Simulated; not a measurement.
# Pd7S4Ca8, r2SCAN: a self-consistent calculation at fixed positions

Program: an electronic-structure code (development build), plane waves with its own PAW datasets. The cell is a crystal's, with a point defect. It was generated, and needn't be a real material.

## Input

Lengths are in Å, energies in eV and positions fractional. Keys for the starting density, mixing and convergence are left out.

```yaml
crystal:
  lattice:
    - [5.087105, 8.773121, 0.009732]
    - [5.063229, -2.910549, 0.006874]
    - [1.689892, 0.001607, -7.669499]
  atoms:
    - { symbol: Pd, position: [0.133054, 0.103901, 0.995008] }
    - { symbol: Pd, position: [0.626174, 0.644771, 0.995174] }
    - { symbol: Pd, position: [0.995138, 0.713513, 0.485418] }
    - { symbol: Pd, position: [0.508058, 0.264681, 0.49477] }
    - { symbol: Pd, position: [0.332114, 0.414683, 0.978414] }
    - { symbol: Pd, position: [0.512264, 0.737958, 0.52646] }
    - { symbol: Pd, position: [0.998856, 0.273631, 0.484884] }
    - { symbol: S, position: [0.054875, 0.955777, 0.754251] }
    - { symbol: S, position: [0.536304, 0.502123, 0.752544] }
    - { symbol: S, position: [0.447848, 0.53994, 0.252757] }
    - { symbol: S, position: [0.939425, 0.072662, 0.289564] }
    - { symbol: Ca, position: [0.236793, 0.436863, 0.652362] }
    - { symbol: Ca, position: [0.75816, 0.986624, 0.639404] }
    - { symbol: Ca, position: [0.40074, 0.904196, 0.836431] }
    - { symbol: Ca, position: [0.888303, 0.390928, 0.824595] }
    - { symbol: Ca, position: [0.264802, 0.078273, 0.338497] }
    - { symbol: Ca, position: [0.773489, 0.580362, 0.341911] }
    - { symbol: Ca, position: [0.110455, 0.548342, 0.160629] }
    - { symbol: Ca, position: [0.586309, 0.103051, 0.178653] }
kpoints:
  mp_grid: { grid: [2, 3, 3], shift: [0.5, 0.0, 0.0] }
magnetization:
  spin_polarized: false
scf:
  occupations: { method: fermi_dirac }
  lower_state_search: "off"
hamiltonian:
  pseudopotentials: { kind: paw }
  xc: r2scan
total_charge: -1
basis:
  ecutwfc: 500
```

## Result

- Free energy: -67100.2592 eV per cell, -3531.5926 eV per atom (its zero depends on the PAW datasets)
- Energy extrapolated to zero smearing: -67100.1051 eV per cell
- Valence electrons: 231
- k-points at the start of the run: 9
- Spin: not polarised

Electrons near each atom are the smooth valence density's integral over a sphere (radii in Å: Pd 1.40, S 1.32, Ca 1.40). The spheres may overlap, only waves up to 11 Å⁻¹ are summed, and the values aren't ionic charges.

| Atom | Electrons |
|---|---|
| Pd 1 | 17.33 |
| Pd 2 | 17.30 |
| Pd 3 | 17.41 |
| Pd 4 | 17.39 |
| Pd 5 | 17.39 |
| Pd 6 | 17.62 |
| Pd 7 | 17.61 |
| S 8 | 5.28 |
| S 9 | 5.68 |
| S 10 | 5.34 |
| S 11 | 5.45 |
| Ca 12 | 8.44 |
| Ca 13 | 8.40 |
| Ca 14 | 8.45 |
| Ca 15 | 8.37 |
| Ca 16 | 8.40 |
| Ca 17 | 8.42 |
| Ca 18 | 8.49 |
| Ca 19 | 8.40 |

Long-wave Fourier components of the smooth valence density, as its integral over the cell times exp(-iG·r), in electrons:

| h k l | d, Å | Re | Im |
|---|---|---|---|
| 1 0 0 | 10.082 | -8.75 | -13.7 |
| 0 0 1 | 7.672 | -20.9 | 1.70 |
| 1 0 1 | 6.451 | -9.38 | -24.3 |
| 1 0 -1 | 5.809 | -12.2 | -14.4 |
| 0 1 0 | 5.738 | -20.1 | -10.3 |
| 0 1 1 | 5.069 | -8.19 | -3.71 |
| 2 0 0 | 5.041 | 44.4 | -15.6 |
| 1 -1 0 | 5.023 | 35.2 | 11.4 |
| 1 1 0 | 4.952 | -11.3 | -16.1 |
| 1 1 1 | 4.636 | 9.27 | -10.1 |
| 2 0 1 | 4.439 | -59.5 | -18.3 |
| 1 -1 -1 | 4.429 | 41.2 | 3.06 |
| 0 1 -1 | 4.233 | -0.20 | -3.14 |
| 2 0 -1 | 4.018 | -35.7 | -14.1 |

This state isn't known to be the ground state.
